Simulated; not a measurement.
# Co6Al4, r2SCAN: a self-consistent calculation at fixed positions

Program: an electronic-structure code (development build), plane waves with its own PAW datasets. The cell is a known structure type with other elements put in, at an estimated volume. It was generated, and needn't be a real material.

## Input

Lengths are in Å, energies in eV and positions fractional. Keys for the starting density, mixing and convergence are left out.

```yaml
crystal:
  lattice:
    - [5.401829, 0.0, 0.0]
    - [0.0, 5.401829, 0.0]
    - [0.0, 0.0, 5.401829]
  atoms:
    - { symbol: Co, position: [0.0, 0.5, 0.5] }
    - { symbol: Co, position: [0.0, 0.5, 0.0] }
    - { symbol: Co, position: [0.5, 0.0, 0.5] }
    - { symbol: Co, position: [0.0, 0.0, 0.5] }
    - { symbol: Co, position: [0.5, 0.0, 0.0] }
    - { symbol: Co, position: [0.5, 0.5, 0.0] }
    - { symbol: Al, position: [0.25, 0.25, 0.25] }
    - { symbol: Al, position: [0.25, 0.75, 0.75] }
    - { symbol: Al, position: [0.75, 0.75, 0.25] }
    - { symbol: Al, position: [0.75, 0.25, 0.75] }
kpoints:
  mp_grid: { grid: [4, 4, 4], shift: [0.0, 0.0, 0.0] }
magnetization:
  spin_polarized: false
scf:
  occupations: { method: fermi_dirac }
  lower_state_search: "off"
hamiltonian:
  pseudopotentials: { kind: paw }
  xc: r2scan
basis:
  ecutwfc: 500
```

## Result

- Free energy: -32943.6367 eV per cell, -3294.3637 eV per atom (its zero depends on the PAW datasets)
- Energy extrapolated to zero smearing: -32943.3082 eV per cell
- Valence electrons: 114
- k-points at the start of the run: 10
- Spin: not polarised

Electrons near each atom are the smooth valence density's integral over a sphere (radii in Å: Co 1.39, Al 1.40). The spheres may overlap, only waves up to 11 Å⁻¹ are summed, and the values aren't ionic charges.

| Atom | Electrons |
|---|---|
| Co 1 | 16.82 |
| Co 2 | 16.82 |
| Co 3 | 16.82 |
| Co 4 | 16.82 |
| Co 5 | 16.82 |
| Co 6 | 16.82 |
| Al 7 | 2.58 |
| Al 8 | 2.58 |
| Al 9 | 2.58 |
| Al 10 | 2.58 |

Long-wave Fourier components of the smooth valence density, as its integral over the cell times exp(-iG·r), in electrons:

| h k l | d, Å | Re | Im |
|---|---|---|---|
| 0 1 1 | 3.820 | -28.1 | 0.00 |
| 0 1 -1 | 3.820 | -28.1 | 0.00 |
| 1 0 1 | 3.820 | -28.1 | 0.00 |
| 1 0 -1 | 3.820 | -28.1 | 0.00 |
| 1 1 0 | 3.820 | -28.1 | 0.00 |
| 1 -1 0 | 3.820 | -28.1 | 0.00 |
| 1 1 1 | 3.119 | 0.00 | 2.31 |
| 1 1 -1 | 3.119 | 0.00 | -2.31 |
| 1 -1 1 | 3.119 | 0.00 | -2.31 |
| 1 -1 -1 | 3.119 | 0.00 | 2.31 |
| 0 0 2 | 2.701 | 70.1 | 0.00 |
| 0 2 0 | 2.701 | 70.1 | 0.00 |
| 2 0 0 | 2.701 | 70.1 | 0.00 |
| 1 1 2 | 2.205 | -20.6 | 0.00 |

This state isn't known to be the ground state.
